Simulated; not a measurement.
# Sb2Au2Na4, a composed functional: a self-consistent calculation at fixed positions

Program: an electronic-structure code (development build), plane waves with its own PAW datasets. The cell matches entry 7209394 of the Crystallography Open Database, at 1.003 times its volume per atom.

## Input

Lengths are in Å, energies in eV and positions fractional. Keys for the starting density, mixing and convergence are left out.

```yaml
crystal:
  lattice:
    - [4.64392, 3.784602, 0.0]
    - [4.64392, -3.784602, 0.0]
    - [0.0, 0.0, -5.846564]
  atoms:
    - { symbol: Sb, position: [0.2076, 0.7924, 0.75] }
    - { symbol: Sb, position: [0.7924, 0.2076, 0.25] }
    - { symbol: Au, position: [0.5, 0.5, 0.0] }
    - { symbol: Au, position: [0.5, 0.5, 0.5] }
    - { symbol: Na, position: [0.6614, 0.9836, 0.75] }
    - { symbol: Na, position: [0.3386, 0.0164, 0.25] }
    - { symbol: Na, position: [0.9836, 0.6614, 0.25] }
    - { symbol: Na, position: [0.0164, 0.3386, 0.75] }
kpoints:
  mp_grid: { grid: [2, 2, 2], shift: [0, 0, 0] }
magnetization:
  spin_polarized: false
scf:
  occupations: { method: fermi_dirac }
hamiltonian:
  pseudopotentials: { kind: paw }
  xc:
    exchange: pbe
    correlation: pbe
    exx: { coeff: 0.49, omega: 0.148 }
basis:
  ecutwfc: 420
```

## Result

The hybrid ran on the mesh above. Its free energy and density were then corrected to a 3×3×3 mesh, by adding the change that a PBE run showed between the two meshes.

- Free energy: -45247.7031 eV per cell, -5655.9629 eV per atom (its zero depends on the PAW datasets)
- Valence electrons: 104
- k-points at the start of the run: 6
- Spin: not polarised

Electrons near each atom are the smooth valence density's integral over a sphere (radii in Å: Sb 1.40, Au 1.40, Na 1.40). The spheres may overlap, only waves up to 11 Å⁻¹ are summed, and the values aren't ionic charges.

| Atom | Electrons |
|---|---|
| Sb 1 | 13.23 |
| Sb 2 | 13.23 |
| Au 3 | 17.92 |
| Au 4 | 17.92 |
| Na 5 | 8.23 |
| Na 6 | 8.23 |
| Na 7 | 8.23 |
| Na 8 | 8.23 |

Long-wave Fourier components of the smooth valence density, as its integral over the cell times exp(-iG·r), in electrons:

| h k l | d, Å | Re | Im |
|---|---|---|---|
| 0 1 0 | 5.867 | -18.9 | 0.00 |
| 1 0 0 | 5.867 | -18.9 | 0.00 |
| 1 1 0 | 4.644 | 35.7 | 0.00 |
| 0 1 1 | 4.141 | -10.5 | 0.00 |
| 0 1 -1 | 4.141 | 10.5 | 0.00 |
| 1 0 1 | 4.141 | 10.5 | 0.00 |
| 1 0 -1 | 4.141 | -10.5 | 0.00 |
| 1 -1 0 | 3.785 | -3.12 | 0.00 |
| 1 -1 1 | 3.177 | -14.8 | 0.00 |
| 1 -1 -1 | 3.177 | 14.8 | 0.00 |
| 0 2 0 | 2.934 | 15.2 | 0.00 |
| 2 0 0 | 2.934 | 15.2 | 0.00 |
| 0 0 2 | 2.923 | -20.7 | 0.00 |
| 1 2 0 | 2.865 | -31.7 | 0.00 |

This state isn't known to be the ground state.
